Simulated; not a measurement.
# VF3K, PBE with spin-orbit coupling: a self-consistent calculation at fixed positions

Program: an electronic-structure code (development build), plane waves with its own PAW datasets. The cell is strained, with displaced atoms. It was generated, and needn't be a real material.

## Input

Lengths are in Å, energies in eV and positions fractional. Keys for the starting density, mixing and convergence are left out.

```yaml
crystal:
  lattice:
    - [4.07056, -0.037791, -0.007627]
    - [-0.037791, 3.99825, 0.015301]
    - [-0.007627, 0.015301, 4.063747]
  atoms:
    - { symbol: V, position: [0.476235, 0.550323, 0.491678], spin: 2, spin_axis: [0.28898, 0.91108, -0.29396] }
    - { symbol: F, position: [0.481987, 0.530516, 0.974171] }
    - { symbol: F, position: [0.998839, 0.486473, 0.490662] }
    - { symbol: F, position: [0.516675, 0.973334, 0.549511] }
    - { symbol: K, position: [0.01148, 0.041033, 0.026862] }
kpoints:
  mp_grid: { grid: [5, 5, 5], shift: [0.5, 0.5, 0.5] }
magnetization:
  noncollinear: true
  spin_orbit: true
scf:
  occupations: { method: methfessel_paxton, width: 0.0163 }
hamiltonian:
  pseudopotentials: { kind: paw_fr }
  xc: pbe
basis:
  ecutwfc: 420
```

## Result

- Free energy: -6879.0061 eV per cell, -1375.8012 eV per atom (its zero depends on the PAW datasets)
- Energy extrapolated to zero smearing: -6879.0061 eV per cell
- Valence electrons: 43
- k-points at the start of the run: 125
- Spin: spinor wavefunctions
- Total spin moment of the cell: about (0.9, 2.7, -0.9) μB

Electrons near each atom are the smooth valence density's integral over a sphere (radii in Å: V 1.40, F 0.96, K 1.40). The spheres may overlap, only waves up to 11 Å⁻¹ are summed, and the values aren't ionic charges. The spin moments are the program's own, under a smooth weight round each atom that overlaps its neighbours', so an atom can show some of a neighbour's spin and they needn't add up to the total.

| Atom | Electrons | Spin moment (x, y, z), μB |
|---|---|---|
| V 1 | 13.19 | 0.68, 2.15, -0.69 |
| F 2 | 6.76 | 0.07, 0.24, -0.08 |
| F 3 | 6.75 | 0.07, 0.23, -0.07 |
| F 4 | 6.83 | 0.11, 0.36, -0.12 |
| K 5 | 7.86 | 0.00, 0.01, 0.00 |

Long-wave Fourier components of the smooth valence density, as its integral over the cell times exp(-iG·r), in electrons:

| h k l | d, Å | Re | Im |
|---|---|---|---|
| 1 0 0 | 4.070 | -9.67 | -1.95 |
| 0 0 1 | 4.064 | -9.67 | 0.95 |
| 0 1 0 | 3.998 | -9.49 | 3.15 |
| 1 0 -1 | 2.881 | 7.51 | 2.92 |
| 1 -1 0 | 2.879 | 6.65 | 8.10 |
| 1 0 1 | 2.870 | 7.09 | -3.51 |
| 0 1 1 | 2.861 | 6.93 | -2.43 |
| 0 1 -1 | 2.839 | 7.91 | -3.84 |
| 1 1 0 | 2.826 | 7.20 | -4.14 |
| 1 -1 -1 | 2.358 | 11.2 | -1.30 |
| 1 -1 1 | 2.340 | 10.5 | -3.97 |
| 1 1 1 | 2.323 | 10.1 | -1.06 |
| 1 1 -1 | 2.317 | 10.4 | 1.66 |
| 2 0 0 | 2.035 | 20.7 | 1.44 |

This state isn't known to be the ground state.
